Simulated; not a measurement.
# K2Se4Zn, PBE: a self-consistent calculation at fixed positions

Program: an electronic-structure code (development build), plane waves with its own PAW datasets. The cell is a known structure type with other elements put in, then strained and with its atoms displaced. It was generated, and needn't be a real material.

## Input

Lengths are in Å, energies in eV and positions fractional. Keys for the starting density, mixing and convergence are left out.

```yaml
crystal:
  lattice:
    - [-0.054827, 4.746422, -0.060898]
    - [4.797833, -0.054827, -0.049793]
    - [2.45193, 2.44416, -7.577559]
  atoms:
    - { symbol: K, position: [0.400206, 0.359024, 0.285951] }
    - { symbol: K, position: [0.700607, 0.640206, 0.682756] }
    - { symbol: Se, position: [0.999383, 0.515822, 0.016739] }
    - { symbol: Se, position: [0.481668, 0.030058, 0.99946] }
    - { symbol: Zn, position: [0.00341, 0.022285, 0.995937] }
    - { symbol: Se, position: [0.142167, 0.196869, 0.699403] }
    - { symbol: Se, position: [0.808384, 0.853965, 0.338925] }
kpoints:
  mp_grid: { grid: [4, 4, 3], shift: [0.5, 0.5, 0.0] }
magnetization:
  spin_polarized: false
scf:
  occupations: { method: fermi_dirac }
  lower_state_search: "off"
hamiltonian:
  pseudopotentials: { kind: paw }
  xc: pbe
basis:
  ecutwfc: 420
```

## Result

- Free energy: -28271.5642 eV per cell, -4038.7949 eV per atom (its zero depends on the PAW datasets)
- Energy extrapolated to zero smearing: -28271.4358 eV per cell
- Valence electrons: 94
- k-points at the start of the run: 24
- Spin: not polarised

Electrons near each atom are the smooth valence density's integral over a sphere (radii in Å: K 1.40, Se 1.40, Zn 1.40). The spheres may overlap, only waves up to 11 Å⁻¹ are summed, and the values aren't ionic charges.

| Atom | Electrons |
|---|---|
| K 1 | 7.92 |
| K 2 | 7.96 |
| Se 3 | 14.96 |
| Se 4 | 14.99 |
| Zn 5 | 11.92 |
| Se 6 | 15.00 |
| Se 7 | 14.92 |

Long-wave Fourier components of the smooth valence density, as its integral over the cell times exp(-iG·r), in electrons:

| h k l | d, Å | Re | Im |
|---|---|---|---|
| 0 0 1 | 7.519 | 23.2 | -0.23 |
| 0 1 1 | 4.598 | 18.2 | -6.04 |
| 1 0 1 | 4.559 | 17.7 | -0.65 |
| 0 1 0 | 4.541 | 13.7 | -4.58 |
| 1 0 0 | 4.491 | 15.7 | 2.80 |
| 0 0 2 | 3.760 | 8.83 | -0.05 |
| 0 1 2 | 3.503 | -1.30 | 12.0 |
| 1 0 2 | 3.492 | -3.74 | -2.90 |
| 0 1 -1 | 3.429 | -4.52 | -3.89 |
| 1 -1 0 | 3.413 | 19.0 | 0.08 |
| 1 0 -1 | 3.401 | -3.90 | -11.2 |
| 1 1 1 | 3.334 | 19.4 | -3.29 |
| 1 -1 1 | 3.112 | -25.7 | -3.46 |
| 1 -1 -1 | 3.104 | -24.5 | -6.97 |

This state isn't known to be the ground state.
